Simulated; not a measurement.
# K4HgP2, Hartree-Fock: a self-consistent calculation at fixed positions

Program: an electronic-structure code (development build), plane waves with its own PAW datasets. The cell is strained, with displaced atoms. It was generated, and needn't be a real material.

## Input

Lengths are in Å, energies in eV and positions fractional. Keys for the starting density, mixing and convergence are left out.

```yaml
crystal:
  lattice:
    - [2.856787, 4.924601, 0.043668]
    - [-2.837899, 4.913696, 0.04599]
    - [-0.009978, -3.197349, 8.71212]
  atoms:
    - { symbol: K, position: [0.387697, 0.365122, 0.160894] }
    - { symbol: K, position: [0.632749, 0.59537, 0.830712] }
    - { symbol: Hg, position: [0.018912, 0.987102, 0.005596] }
    - { symbol: P, position: [0.102286, 0.0941, 0.265554] }
    - { symbol: P, position: [0.901683, 0.924141, 0.720674] }
    - { symbol: K, position: [0.189545, 0.220708, 0.627755] }
    - { symbol: K, position: [0.791044, 0.790724, 0.380956] }
kpoints:
  mp_grid: { grid: [2, 2, 1], shift: [0, 0, 0] }
magnetization:
  spin_polarized: false
scf:
  occupations: { method: fermi_dirac }
hamiltonian:
  pseudopotentials: { kind: paw }
  xc: hf
basis:
  ecutwfc: 420
```

## Result

The hybrid ran on the mesh above. Its free energy and density were then corrected to a 4×4×2 mesh, by adding the change that a PBE run showed between the two meshes.

- Free energy: -21256.6616 eV per cell, -3036.6659 eV per atom (its zero depends on the PAW datasets)
- Valence electrons: 66
- k-points at the start of the run: 4
- Spin: not polarised

Electrons near each atom are the smooth valence density's integral over a sphere (radii in Å: K 1.40, Hg 1.40, P 1.39). The spheres may overlap, only waves up to 11 Å⁻¹ are summed, and the values aren't ionic charges.

| Atom | Electrons |
|---|---|
| K 1 | 7.83 |
| K 2 | 7.83 |
| Hg 3 | 18.79 |
| P 4 | 4.57 |
| P 5 | 4.41 |
| K 6 | 7.84 |
| K 7 | 7.85 |

Long-wave Fourier components of the smooth valence density, as its integral over the cell times exp(-iG·r), in electrons:

| h k l | d, Å | Re | Im |
|---|---|---|---|
| 0 0 1 | 8.741 | 14.0 | -0.15 |
| 1 0 0 | 4.859 | 16.9 | -1.13 |
| 0 1 0 | 4.845 | 15.7 | -0.37 |
| 1 1 -1 | 4.818 | 15.1 | -0.97 |
| 1 1 0 | 4.633 | 8.53 | -1.03 |
| 1 0 -1 | 4.607 | 10.7 | -2.85 |
| 0 1 -1 | 4.591 | 10.0 | 1.91 |
| 0 0 2 | 4.370 | 2.81 | -2.06 |
| 1 0 1 | 3.960 | 4.19 | -1.78 |
| 0 1 1 | 3.954 | 6.15 | -1.43 |
| 1 1 -2 | 3.900 | 6.12 | 1.46 |
| 1 1 1 | 3.621 | 31.0 | -0.04 |
| 1 0 -2 | 3.579 | 31.4 | -0.24 |
| 0 1 -2 | 3.571 | 31.3 | 3.81 |

This state isn't known to be the ground state.
